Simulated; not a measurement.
# Ir4B4Ba2, PBE: a self-consistent calculation at fixed positions

Program: an electronic-structure code (development build), plane waves with its own PAW datasets. The cell is strained, with displaced atoms. It was generated, and needn't be a real material.

## Input

Lengths are in Å, energies in eV and positions fractional. Keys for the starting density, mixing and convergence are left out.

```yaml
crystal:
  lattice:
    - [0.034392, 7.857084, 0.005411]
    - [3.884824, 0.017196, -0.014624]
    - [1.972206, 1.968948, -5.65972]
  atoms:
    - { symbol: Ir, position: [0.372665, 0.247681, 0.503865] }
    - { symbol: Ir, position: [0.884495, 0.264406, 0.49307] }
    - { symbol: Ir, position: [0.124979, 0.766384, 0.499743] }
    - { symbol: Ir, position: [0.616993, 0.745487, 0.509531] }
    - { symbol: B, position: [0.197964, 0.349414, 0.248048] }
    - { symbol: B, position: [0.693549, 0.37563, 0.235573] }
    - { symbol: B, position: [0.327178, 0.64358, 0.740429] }
    - { symbol: B, position: [0.812711, 0.630973, 0.742505] }
    - { symbol: Ba, position: [0.006441, 0.001106, 0.004591] }
    - { symbol: Ba, position: [0.495317, 0.009999, 0.988607] }
kpoints:
  mp_grid: { grid: [3, 5, 3], shift: [0.5, 0.0, 0.5] }
magnetization:
  spin_polarized: false
scf:
  occupations: { method: fermi_dirac }
  lower_state_search: "off"
hamiltonian:
  pseudopotentials: { kind: paw }
  xc: pbe
basis:
  ecutwfc: 420
```

## Result

- Free energy: -60263.0471 eV per cell, -6026.3047 eV per atom (its zero depends on the PAW datasets)
- Energy extrapolated to zero smearing: -60262.9447 eV per cell
- Valence electrons: 100
- k-points at the start of the run: 23
- Spin: not polarised

Electrons near each atom are the smooth valence density's integral over a sphere (radii in Å: Ir 1.40, B 1.15, Ba 1.40). The spheres may overlap, only waves up to 11 Å⁻¹ are summed, and the values aren't ionic charges.

| Atom | Electrons |
|---|---|
| Ir 1 | 15.96 |
| Ir 2 | 15.91 |
| Ir 3 | 15.95 |
| Ir 4 | 15.93 |
| B 5 | 2.54 |
| B 6 | 2.38 |
| B 7 | 2.60 |
| B 8 | 2.48 |
| Ba 9 | 7.45 |
| Ba 10 | 7.47 |

Long-wave Fourier components of the smooth valence density, as its integral over the cell times exp(-iG·r), in electrons:

| h k l | d, Å | Re | Im |
|---|---|---|---|
| 1 0 0 | 7.425 | -0.04 | -1.90 |
| 0 0 1 | 5.654 | -43.7 | 0.88 |
| 1 0 1 | 5.436 | -0.34 | -1.20 |
| 1 0 -1 | 3.922 | -0.22 | 2.73 |
| 2 0 0 | 3.712 | 6.85 | 0.35 |
| 2 0 1 | 3.709 | 3.23 | 0.36 |
| 0 1 1 | 3.682 | 3.27 | -0.35 |
| 0 1 0 | 3.665 | 4.90 | -0.34 |
| 1 1 1 | 3.457 | 0.16 | 1.49 |
| 1 -1 0 | 3.426 | 0.75 | -1.52 |
| 1 1 0 | 3.163 | -0.08 | -3.09 |
| 1 -1 -1 | 3.161 | -0.32 | -0.12 |
| 1 0 2 | 2.986 | 0.44 | 0.14 |
| 0 0 2 | 2.827 | 38.2 | -1.01 |

This state isn't known to be the ground state.
